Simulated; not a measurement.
# SrAg2Sn2, LDA: a self-consistent calculation at fixed positions

Program: an electronic-structure code (development build), plane waves with its own PAW datasets. The cell is a known structure type with other elements put in, at an estimated volume. It was generated, and needn't be a real material.

## Input

Lengths are in Å, energies in eV and positions fractional. Keys for the starting density, mixing and convergence are left out.

```yaml
crystal:
  lattice:
    - [0.0, 4.759609, 0.0]
    - [4.759609, 0.0, 0.0]
    - [2.379804, 2.379804, -5.615547]
  atoms:
    - { symbol: Sr, position: [0.0, 0.0, 0.0] }
    - { symbol: Ag, position: [0.75, 0.25, 0.5] }
    - { symbol: Ag, position: [0.25, 0.75, 0.5] }
    - { symbol: Sn, position: [0.376, 0.376, 0.248] }
    - { symbol: Sn, position: [0.624, 0.624, 0.752] }
kpoints:
  mp_grid: { grid: [4, 4, 3], shift: [0.5, 0.5, 0.0] }
magnetization:
  spin_polarized: false
scf:
  occupations: { method: fermi_dirac, width: 0.0119 }
  lower_state_search: "off"
hamiltonian:
  pseudopotentials: { kind: paw }
  xc: lda
basis:
  ecutwfc: 420
```

## Result

- Free energy: -30121.5847 eV per cell, -6024.3169 eV per atom (its zero depends on the PAW datasets)
- Energy extrapolated to zero smearing: -30121.5834 eV per cell
- Valence electrons: 76
- k-points at the start of the run: 16
- Spin: not polarised

Electrons near each atom are the smooth valence density's integral over a sphere (radii in Å: Sr 1.40, Ag 1.40, Sn 1.40). The spheres may overlap, only waves up to 11 Å⁻¹ are summed, and the values aren't ionic charges.

| Atom | Electrons |
|---|---|
| Sr 1 | 7.98 |
| Ag 2 | 18.13 |
| Ag 3 | 18.13 |
| Sn 4 | 12.37 |
| Sn 5 | 12.37 |

Long-wave Fourier components of the smooth valence density, as its integral over the cell times exp(-iG·r), in electrons:

| h k l | d, Å | Re | Im |
|---|---|---|---|
| 0 0 1 | 5.615 | -25.6 | 0.00 |
| 0 1 0 | 4.382 | -8.52 | 0.00 |
| 0 1 1 | 4.382 | -8.53 | 0.00 |
| 1 0 0 | 4.382 | -8.52 | 0.00 |
| 1 0 1 | 4.382 | -8.53 | 0.00 |
| 1 1 1 | 3.366 | -4.22 | 0.00 |
| 1 -1 0 | 3.366 | -4.19 | 0.00 |
| 0 1 2 | 2.942 | 15.6 | 0.00 |
| 0 1 -1 | 2.942 | 15.6 | 0.00 |
| 1 0 2 | 2.942 | 15.6 | 0.00 |
| 1 0 -1 | 2.942 | 15.6 | 0.00 |
| 1 1 0 | 2.887 | 29.1 | 0.00 |
| 1 1 2 | 2.887 | 29.0 | 0.00 |
| 1 -1 1 | 2.887 | 29.1 | 0.00 |

This state isn't known to be the ground state.
